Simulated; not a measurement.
# Hg2Cl2, r2SCAN: a self-consistent calculation at fixed positions

Program: an electronic-structure code (development build), plane waves with its own PAW datasets. The cell is strained, with displaced atoms. It was generated, and needn't be a real material.

## Input

Lengths are in Å, energies in eV and positions fractional. Keys for the starting density, mixing and convergence are left out.

```yaml
crystal:
  lattice:
    - [0.017419, 4.51359, -0.065834]
    - [4.34838, 0.017419, -0.001894]
    - [2.185212, 2.34588, -5.527893]
  atoms:
    - { symbol: Hg, position: [0.075973, 0.152772, 0.796382] }
    - { symbol: Hg, position: [0.92969, 0.913394, 0.238479] }
    - { symbol: Cl, position: [0.313129, 0.296436, 0.347349] }
    - { symbol: Cl, position: [0.673876, 0.663649, 0.691948] }
kpoints:
  mp_grid: { grid: [4, 5, 4], shift: [0.5, 0.5, 0.5] }
magnetization:
  spin_polarized: false
scf:
  occupations: { method: fermi_dirac }
  lower_state_search: "off"
hamiltonian:
  pseudopotentials: { kind: paw }
  xc: r2scan
basis:
  ecutwfc: 500
```

## Result

- Free energy: -29825.3426 eV per cell, -7456.3356 eV per atom (its zero depends on the PAW datasets)
- Energy extrapolated to zero smearing: -29825.3426 eV per cell
- Valence electrons: 54
- k-points at the start of the run: 40
- Spin: not polarised

Electrons near each atom are the smooth valence density's integral over a sphere (radii in Å: Hg 1.40, Cl 1.28). The spheres may overlap, only waves up to 11 Å⁻¹ are summed, and the values aren't ionic charges.

| Atom | Electrons |
|---|---|
| Hg 1 | 18.58 |
| Hg 2 | 18.58 |
| Cl 3 | 6.21 |
| Cl 4 | 6.20 |

Long-wave Fourier components of the smooth valence density, as the integral over the cell of the density times exp(-iG·r), in electrons:

| h k l | d, Å | Re | Im |
|---|---|---|---|
| 0 0 1 | 5.492 | 0.91 | -0.02 |
| 1 0 1 | 4.217 | 12.5 | -1.87 |
| 1 0 0 | 4.131 | 23.3 | -0.65 |
| 0 1 1 | 4.044 | 17.2 | -7.60 |
| 0 1 0 | 4.042 | 17.8 | -5.04 |
| 1 1 1 | 3.143 | 31.4 | -8.08 |
| 1 -1 0 | 3.119 | 31.6 | 4.04 |
| 1 0 2 | 2.885 | -9.36 | 2.47 |
| 1 0 -1 | 2.803 | -0.04 | 0.46 |
| 0 1 2 | 2.802 | -3.06 | 3.47 |
| 0 1 -1 | 2.800 | -6.39 | 2.79 |
| 1 1 2 | 2.753 | -1.36 | 0.00 |
| 0 0 2 | 2.746 | -24.3 | 5.50 |
| 1 -1 1 | 2.735 | -5.26 | 0.43 |

This state isn't known to be the ground state.
